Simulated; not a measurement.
# Yb2Ni2Si2, PBEsol: a self-consistent calculation at fixed positions

Program: an electronic-structure code (development build), plane waves with its own PAW datasets. The cell is a known structure type with other elements put in, at an estimated volume. It was generated, and needn't be a real material.

## Input

Lengths are in Å, energies in eV and positions fractional. Keys for the starting density, mixing and convergence are left out.

```yaml
crystal:
  lattice:
    - [2.016641, 3.49292, 0.0]
    - [-2.016641, 3.49292, 0.0]
    - [0.0, 0.0, 6.982558]
  atoms:
    - { symbol: Yb, position: [0.0, 0.0, 0.0] }
    - { symbol: Yb, position: [0.0, 0.0, 0.5] }
    - { symbol: Ni, position: [0.3333, 0.3334, 0.25] }
    - { symbol: Ni, position: [0.6666, 0.6667, 0.75] }
    - { symbol: Si, position: [0.3333, 0.3334, 0.75] }
    - { symbol: Si, position: [0.6666, 0.6667, 0.25] }
kpoints:
  mp_grid: { grid: [5, 5, 3], shift: [0.0, 0.0, 0.0] }
magnetization:
  spin_polarized: false
scf:
  occupations: { method: fermi_dirac }
  lower_state_search: "off"
hamiltonian:
  pseudopotentials: { kind: paw }
  xc: pbesol
basis:
  ecutwfc: 420
```

## Result

- Free energy: -40210.0583 eV per cell, -6701.6764 eV per atom (its zero depends on the PAW datasets)
- Energy extrapolated to zero smearing: -40209.9297 eV per cell
- Valence electrons: 92
- k-points at the start of the run: 18
- Spin: not polarised

Electrons near each atom are the smooth valence density's integral over a sphere (radii in Å: Yb 1.40, Ni 1.38, Si 1.40). The spheres may overlap, only waves up to 11 Å⁻¹ are summed, and the values aren't ionic charges.

| Atom | Electrons |
|---|---|
| Yb 1 | 22.15 |
| Yb 2 | 22.15 |
| Ni 3 | 17.98 |
| Ni 4 | 17.98 |
| Si 5 | 3.58 |
| Si 6 | 3.58 |

Long-wave Fourier components of the smooth valence density, as the integral over the cell of the density times exp(-iG·r), in electrons:

| h k l | d, Å | Re | Im |
|---|---|---|---|
| 0 1 0 | 3.493 | 19.6 | 0.01 |
| 1 0 0 | 3.493 | 19.6 | -0.01 |
| 1 1 0 | 3.493 | 19.6 | 0.00 |
| 0 0 2 | 3.491 | 3.34 | 0.00 |
| 0 1 1 | 3.124 | -22.0 | 0.01 |
| 0 1 -1 | 3.124 | 22.0 | -0.01 |
| 1 0 1 | 3.124 | -22.0 | -0.01 |
| 1 0 -1 | 3.124 | 22.0 | 0.01 |
| 1 1 1 | 3.124 | 22.0 | 0.00 |
| 1 1 -1 | 3.124 | -22.0 | 0.00 |
| 0 1 2 | 2.469 | 41.4 | 0.00 |
| 0 1 -2 | 2.469 | 41.4 | 0.00 |
| 1 0 2 | 2.469 | 41.4 | 0.00 |
| 1 0 -2 | 2.469 | 41.4 | 0.00 |

This state isn't known to be the ground state. Spin polarisation was switched off, and a magnetic state may lie much lower.
